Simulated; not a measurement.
# AsLu, HSE06: a self-consistent calculation at fixed positions

Program: an electronic-structure code (development build), plane waves with its own PAW datasets. The cell is a known structure type with other elements put in, then strained and with its atoms displaced. It was generated, and needn't be a real material.

## Input

Lengths are in Å, energies in eV and positions fractional. Keys for the starting density, mixing and convergence are left out.

```yaml
crystal:
  lattice:
    - [3.30054, 0.005174, 0.005873]
    - [0.005174, 3.310927, 0.011741]
    - [0.005873, 0.011741, 3.319413]
  atoms:
    - { symbol: As, position: [0.428528, 0.460783, 0.514796] }
    - { symbol: Lu, position: [0.036114, 0.002454, 0.047375] }
kpoints:
  mp_grid: { grid: [4, 4, 4], shift: [0, 0, 0] }
magnetization:
  spin_polarized: false
scf:
  occupations: { method: cold, width: 0.0117 }
hamiltonian:
  pseudopotentials: { kind: paw }
  xc: hse06
basis:
  ecutwfc: 420
```

## Result

The hybrid ran on the mesh above. Its free energy and density were then corrected to a 5×5×5 mesh, by adding the change that a PBE run showed between the two meshes.

- Free energy: -19590.7148 eV per cell, -9795.3574 eV per atom (its zero depends on the PAW datasets)
- Valence electrons: 40
- k-points at the start of the run: 36
- Spin: not polarised

Electrons near each atom are the smooth valence density's integral over a sphere (radii in Å: As 1.40, Lu 1.40). The spheres may overlap, only waves up to 11 Å⁻¹ are summed, and the values aren't ionic charges.

| Atom | Electrons |
|---|---|
| As 1 | 14.54 |
| Lu 2 | 23.17 |

Long-wave Fourier components of the smooth valence density, as its integral over the cell times exp(-iG·r), in electrons:

| h k l | d, Å | Re | Im |
|---|---|---|---|
| 0 0 1 | 3.319 | 6.59 | -4.35 |
| 0 1 0 | 3.311 | 7.66 | -2.96 |
| 1 0 0 | 3.300 | 7.94 | -8.86 |
| 0 1 1 | 2.353 | 22.1 | -3.19 |
| 1 0 1 | 2.345 | 20.4 | -4.34 |
| 1 1 0 | 2.341 | 20.5 | 1.87 |
| 1 0 -1 | 2.336 | 21.6 | 5.33 |
| 0 1 -1 | 2.336 | 21.7 | 6.80 |
| 1 -1 0 | 2.334 | 22.3 | -1.35 |
| 1 1 1 | 1.920 | 4.87 | -10.0 |
| 1 -1 -1 | 1.911 | 5.49 | -0.94 |
| 1 -1 1 | 1.907 | 3.79 | -6.56 |
| 1 1 -1 | 1.906 | 7.25 | -4.07 |
| 0 0 2 | 1.660 | 13.9 | -6.63 |

This state isn't known to be the ground state.
